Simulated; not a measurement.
# H3YNi, r2SCAN: a self-consistent calculation at fixed positions

Program: an electronic-structure code (development build), plane waves with its own PAW datasets. The cell is a known structure type with other elements put in, then strained and with its atoms displaced. It was generated, and needn't be a real material.

## Input

Lengths are in Å, energies in eV and positions fractional. Keys for the starting density, mixing and convergence are left out.

```yaml
crystal:
  lattice:
    - [3.56283, -0.024406, 0.06044]
    - [-0.024406, 3.631504, -0.051613]
    - [0.06044, -0.051613, 3.67759]
  atoms:
    - { symbol: H, position: [0.511592, 0.038422, 0.022075] }
    - { symbol: H, position: [0.053719, 0.574371, 0.954903] }
    - { symbol: H, position: [0.065713, 0.066513, 0.482414] }
    - { symbol: "Y", position: [0.540114, 0.507092, 0.476484] }
    - { symbol: Ni, position: [0.983869, 0.966031, 0.994588] }
kpoints:
  mp_grid: { grid: [5, 5, 5], shift: [0.5, 0.5, 0.0] }
magnetization:
  spin_polarized: false
scf:
  occupations: { method: fermi_dirac, width: 0.064 }
  lower_state_search: "off"
hamiltonian:
  pseudopotentials: { kind: paw }
  xc: r2scan
basis:
  ecutwfc: 500
```

## Result

- Free energy: -9754.9171 eV per cell, -1950.9834 eV per atom (its zero depends on the PAW datasets)
- Energy extrapolated to zero smearing: -9754.9140 eV per cell
- Valence electrons: 32
- k-points at the start of the run: 63
- Spin: not polarised

Electrons near each atom are the smooth valence density's integral over a sphere (radii in Å: H 0.66, Y 1.40, Ni 1.38). The spheres may overlap, only waves up to 11 Å⁻¹ are summed, and the values aren't ionic charges.

| Atom | Electrons |
|---|---|
| H 1 | 0.67 |
| H 2 | 0.75 |
| H 3 | 0.65 |
| Y 4 | 8.84 |
| Ni 5 | 18.05 |

Long-wave Fourier components of the smooth valence density, as its integral over the cell times exp(-iG·r), in electrons:

| h k l | d, Å | Re | Im |
|---|---|---|---|
| 0 0 1 | 3.675 | 9.30 | -0.43 |
| 0 1 0 | 3.630 | 8.89 | 3.33 |
| 1 0 0 | 3.561 | 9.30 | 2.58 |
| 0 1 -1 | 2.619 | 16.5 | 2.18 |
| 1 0 1 | 2.601 | 16.3 | 1.58 |
| 1 -1 0 | 2.559 | 16.1 | -2.49 |
| 0 1 1 | 2.547 | 15.7 | 3.62 |
| 1 1 0 | 2.526 | 15.2 | 2.89 |
| 1 0 -1 | 2.516 | 15.6 | -0.84 |
| 1 -1 1 | 2.144 | 6.33 | -0.98 |
| 1 1 1 | 2.086 | 5.94 | 4.99 |
| 1 1 -1 | 2.078 | 6.66 | 5.26 |
| 1 -1 -1 | 2.058 | 6.39 | -0.56 |
| 0 0 2 | 1.837 | 13.0 | 1.53 |

This state isn't known to be the ground state.
